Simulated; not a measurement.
# AgDy, r2SCAN: a self-consistent calculation at fixed positions

Program: an electronic-structure code (development build), plane waves with its own PAW datasets. The cell is a known structure type with other elements put in, then strained and with its atoms displaced. It was generated, and needn't be a real material.

## Input

Lengths are in Å, energies in eV and positions fractional. Keys for the starting density, mixing and convergence are left out.

```yaml
crystal:
  lattice:
    - [3.364579, 0.028634, -0.051141]
    - [0.028634, 3.485883, 0.047832]
    - [-0.051141, 0.047832, 3.519065]
  atoms:
    - { symbol: Ag, position: [0.470165, 0.481509, 0.520847] }
    - { symbol: Dy, position: [0.050174, 0.949004, 0.040157] }
kpoints:
  mp_grid: { grid: [5, 5, 5], shift: [0.5, 0.0, 0.5] }
magnetization:
  spin_polarized: false
scf:
  occupations: { method: methfessel_paxton, width: 0.0185 }
hamiltonian:
  pseudopotentials: { kind: paw }
  xc: r2scan
basis:
  ecutwfc: 500
```

## Result

- Free energy: -18217.4251 eV per cell, -9108.7126 eV per atom (its zero depends on the PAW datasets)
- Energy extrapolated to zero smearing: -18217.4250 eV per cell
- Valence electrons: 39
- k-points at the start of the run: 63
- Spin: not polarised

Electrons near each atom are the smooth valence density's integral over a sphere (radii in Å: Ag 1.40, Dy 1.40). The spheres may overlap, only waves up to 11 Å⁻¹ are summed, and the values aren't ionic charges.

| Atom | Electrons |
|---|---|
| Ag 1 | 18.33 |
| Dy 2 | 18.00 |

Long-wave Fourier components of the smooth valence density, as its integral over the cell times exp(-iG·r), in electrons:

| h k l | d, Å | Re | Im |
|---|---|---|---|
| 0 0 1 | 3.517 | -0.38 | -1.66 |
| 0 1 0 | 3.485 | -0.66 | 2.77 |
| 1 0 0 | 3.363 | -0.48 | -6.79 |
| 0 1 1 | 2.510 | 21.8 | 0.59 |
| 1 0 -1 | 2.468 | 20.9 | 2.66 |
| 0 1 -1 | 2.442 | 19.2 | 8.36 |
| 1 1 0 | 2.441 | 20.7 | 3.21 |
| 1 -1 0 | 2.399 | 18.8 | -5.50 |
| 1 0 1 | 2.395 | 19.2 | -5.05 |
| 1 -1 -1 | 2.020 | 0.02 | -5.00 |
| 1 1 -1 | 2.008 | 0.97 | -1.25 |
| 1 1 1 | 2.003 | 0.35 | -3.57 |
| 1 -1 1 | 1.946 | -2.59 | -6.08 |
| 0 0 2 | 1.758 | 12.9 | -5.25 |

This state isn't known to be the ground state.
